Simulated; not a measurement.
# Na2SbC2, a composed functional: a self-consistent calculation at fixed positions

Program: an electronic-structure code (development build), plane waves with its own PAW datasets. The cell is a known structure type with other elements put in, then strained and with its atoms displaced. It was generated, and needn't be a real material.

## Input

Lengths are in Å, energies in eV and positions fractional. Keys for the starting density, mixing and convergence are left out.

```yaml
crystal:
  lattice:
    - [-2.877674, 2.988839, 2.881814]
    - [2.898926, -2.94694, 2.861173]
    - [2.815667, 2.884933, -2.839925]
  atoms:
    - { symbol: Na, position: [0.744979, 0.248235, 0.495872] }
    - { symbol: Na, position: [0.248103, 0.752762, 0.50115] }
    - { symbol: Sb, position: [0.506764, 0.502532, 0.000561] }
    - { symbol: C, position: [0.903231, 0.89852, 0.002942] }
    - { symbol: C, position: [0.110057, 0.106102, 0.998685] }
kpoints:
  mp_grid: { grid: [3, 3, 3], shift: [0, 0, 0] }
magnetization:
  spin_polarized: false
scf:
  occupations: { method: fermi_dirac }
hamiltonian:
  pseudopotentials: { kind: paw }
  xc:
    exchange: pbe
    correlation: pbe
    exx: { coeff: 0.298, omega: 0.125 }
basis:
  ecutwfc: 420
```

## Result

The hybrid ran on the mesh above. Its free energy and density were then corrected to a 4×5×5 mesh, by adding the change that a PBE run showed between the two meshes.

- Free energy: -9961.0109 eV per cell, -1992.2022 eV per atom (its zero depends on the PAW datasets)
- Valence electrons: 41
- k-points at the start of the run: 14
- Spin: not polarised

Electrons near each atom are the smooth valence density's integral over a sphere (radii in Å: Na 1.40, Sb 1.40, C 1.06). The spheres may overlap, only waves up to 11 Å⁻¹ are summed, and the values aren't ionic charges.

| Atom | Electrons |
|---|---|
| Na 1 | 8.24 |
| Na 2 | 8.24 |
| Sb 3 | 13.18 |
| C 4 | 4.34 |
| C 5 | 4.34 |

Long-wave Fourier components of the smooth valence density, as its integral over the cell times exp(-iG·r), in electrons:

| h k l | d, Å | Re | Im |
|---|---|---|---|
| 1 -1 0 | 4.140 | 2.42 | -0.84 |
| 1 0 0 | 4.136 | -6.38 | 0.27 |
| 0 1 -1 | 4.076 | -6.22 | 0.09 |
| 0 1 0 | 4.066 | -5.96 | 0.10 |
| 0 0 1 | 4.052 | 2.31 | -0.21 |
| 1 0 -1 | 4.035 | -6.28 | 0.25 |
| 1 -1 1 | 2.936 | 26.3 | 0.04 |
| 1 1 -1 | 2.871 | -3.20 | -0.66 |
| 1 -1 -1 | 2.857 | 25.8 | -0.09 |
| 2 -1 0 | 2.403 | -4.27 | 0.30 |
| 1 -2 1 | 2.386 | -4.34 | 0.05 |
| 1 0 1 | 2.375 | -3.98 | 0.20 |
| 2 0 -1 | 2.365 | 19.9 | -0.24 |
| 1 -2 0 | 2.362 | -4.51 | 0.04 |

This state isn't known to be the ground state.
